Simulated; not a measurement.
# Cr3N3RbF3V, r2SCAN: a self-consistent calculation at fixed positions

Program: an electronic-structure code (development build), plane waves with its own PAW datasets. The cell is a stack of two films. It was generated, and needn't be a real material.

## Input

Lengths are in Å, energies in eV and positions fractional. Keys for the starting density, mixing and convergence are left out.

```yaml
crystal:
  lattice:
    - [3.712861, 0.012255, -0.014987]
    - [0.776862, 3.36184, 0.087224]
    - [-0.047901, 0.305529, 11.631328]
  atoms:
    - { symbol: Cr, position: [0.015099, 0.544812, 0.033895], spin: 3.0 }
    - { symbol: Cr, position: [0.291918, 0.947737, 0.146803], spin: 3.0 }
    - { symbol: Cr, position: [0.678475, 0.221581, 0.309664], spin: 3.0 }
    - { symbol: "N", position: [0.656863, 0.257224, 0.099627] }
    - { symbol: "N", position: [0.997858, 0.539885, 0.22644] }
    - { symbol: "N", position: [0.34296, 0.857597, 0.361139] }
    - { symbol: Rb, position: [0.420749, 0.143148, 0.847436] }
    - { symbol: F, position: [0.926022, 0.165456, 0.565623] }
    - { symbol: F, position: [0.92552, 0.686414, 0.840791] }
    - { symbol: F, position: [0.421611, 0.653618, 0.568077] }
    - { symbol: V, position: [0.956331, 0.676036, 0.581819], spin: 2.0 }
kpoints:
  mp_grid: { grid: [5, 5, 2], shift: [0.0, 0.0, 0.0] }
magnetization:
  spin_polarized: true
scf:
  occupations: { method: fermi_dirac }
hamiltonian:
  pseudopotentials: { kind: paw }
  xc: r2scan
basis:
  ecutwfc: 500
```

## Result

- Free energy: -19923.6355 eV per cell, -1811.2396 eV per atom (its zero depends on the PAW datasets)
- Energy extrapolated to zero smearing: -19923.5663 eV per cell
- Valence electrons: 100
- k-points at the start of the run: 26
- Spin: collinear
- Total spin moment of the cell: about 4.3 μB

Electrons near each atom are the smooth valence density's integral over a sphere (radii in Å: Cr 1.40, N 1.02, Rb 1.40, F 0.96, V 1.40). The spheres may overlap, only waves up to 11 Å⁻¹ are summed, and the values aren't ionic charges. The spin moments are the program's own, from other spheres that don't overlap.

| Atom | Electrons | Spin moment, μB |
|---|---|---|
| Cr 1 | 13.52 | -2.60 |
| Cr 2 | 13.63 | 2.36 |
| Cr 3 | 13.22 | 2.71 |
| N 4 | 4.79 | -0.12 |
| N 5 | 4.69 | -0.40 |
| N 6 | 4.54 | -0.80 |
| Rb 7 | 7.72 | -0.01 |
| F 8 | 6.96 | -0.01 |
| F 9 | 6.80 | 0.01 |
| F 10 | 6.88 | 0.01 |
| V 11 | 14.03 | 1.59 |

Long-wave Fourier components of the smooth valence density, as its integral over the cell times exp(-iG·r), in electrons:

| h k l | d, Å | Re | Im |
|---|---|---|---|
| 0 0 1 | 11.619 | 3.10 | -13.3 |
| 0 0 2 | 5.809 | 4.63 | -16.4 |
| 0 0 3 | 3.873 | -6.42 | 15.2 |
| 1 0 0 | 3.614 | 12.6 | 0.83 |
| 1 0 -1 | 3.471 | 4.30 | -15.9 |
| 1 0 1 | 3.432 | 1.27 | 0.76 |
| 0 1 0 | 3.356 | -3.46 | 5.68 |
| 0 1 1 | 3.271 | -12.4 | -9.34 |
| 0 1 -1 | 3.179 | 8.16 | 4.48 |
| 1 0 -2 | 3.097 | 20.3 | 8.96 |
| 1 0 2 | 3.042 | 4.20 | -13.8 |
| 0 1 2 | 2.975 | -1.63 | 12.0 |
| 0 0 4 | 2.905 | -15.8 | -37.4 |
| 0 1 -2 | 2.841 | -19.7 | 4.86 |

This state isn't known to be the ground state.
